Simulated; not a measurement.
# La4Tl2, PBE with spin-orbit coupling: a self-consistent calculation at fixed positions

Program: an electronic-structure code (development build), plane waves with its own PAW datasets. The cell is a known structure type with other elements put in, at an estimated volume. It was generated, and needn't be a real material.

## Input

Lengths are in Å, energies in eV and positions fractional. Keys for the starting density, mixing and convergence are left out.

```yaml
crystal:
  lattice:
    - [2.75339, 4.769011, 0.0]
    - [-2.75339, 4.769011, 0.0]
    - [0.0, 0.0, 6.910225]
  atoms:
    - { symbol: La, position: [0.0, 0.0, 0.0] }
    - { symbol: La, position: [0.0, 0.0, 0.5] }
    - { symbol: La, position: [0.3333, 0.3334, 0.75] }
    - { symbol: La, position: [0.6666, 0.6667, 0.25] }
    - { symbol: Tl, position: [0.3333, 0.3334, 0.25] }
    - { symbol: Tl, position: [0.6666, 0.6667, 0.75] }
kpoints:
  mp_grid: { grid: [4, 4, 3], shift: [0.0, 0.0, 0.5] }
magnetization:
  noncollinear: true
  spin_orbit: true
scf:
  occupations: { method: fermi_dirac, width: 0.0293 }
hamiltonian:
  pseudopotentials: { kind: paw_fr }
  xc: pbe
basis:
  ecutwfc: 420
```

## Result

- Free energy: -47983.4130 eV per cell, -7997.2355 eV per atom (its zero depends on the PAW datasets)
- Energy extrapolated to zero smearing: -47983.4017 eV per cell
- Valence electrons: 70
- k-points at the start of the run: 14
- Spin: spinor wavefunctions, with every site's spin moment under 0.01 μB

Electrons near each atom are the smooth valence density's integral over a sphere (radii in Å: La 1.40, Tl 1.40). The spheres may overlap, only waves up to 11 Å⁻¹ are summed, and the values aren't ionic charges.

| Atom | Electrons |
|---|---|
| La 1 | 8.29 |
| La 2 | 8.29 |
| La 3 | 8.30 |
| La 4 | 8.30 |
| Tl 5 | 11.49 |
| Tl 6 | 11.49 |

Long-wave Fourier components of the smooth valence density, as its integral over the cell times exp(-iG·r), in electrons:

| h k l | d, Å | Re | Im |
|---|---|---|---|
| 0 1 0 | 4.769 | -2.97 | 0.01 |
| 1 0 0 | 4.769 | -2.97 | -0.01 |
| 1 1 0 | 4.769 | -2.96 | 0.00 |
| 0 1 1 | 3.925 | -5.28 | 0.00 |
| 0 1 -1 | 3.925 | 5.28 | 0.00 |
| 1 0 1 | 3.925 | -5.28 | 0.00 |
| 1 0 -1 | 3.925 | 5.28 | 0.00 |
| 1 1 1 | 3.925 | 5.29 | 0.00 |
| 1 1 -1 | 3.925 | -5.29 | 0.00 |
| 0 0 2 | 3.455 | -16.0 | 0.00 |
| 0 1 2 | 2.798 | 16.7 | 0.00 |
| 0 1 -2 | 2.798 | 16.7 | 0.00 |
| 1 0 2 | 2.798 | 16.7 | 0.00 |
| 1 0 -2 | 2.798 | 16.7 | 0.00 |

This state isn't known to be the ground state.
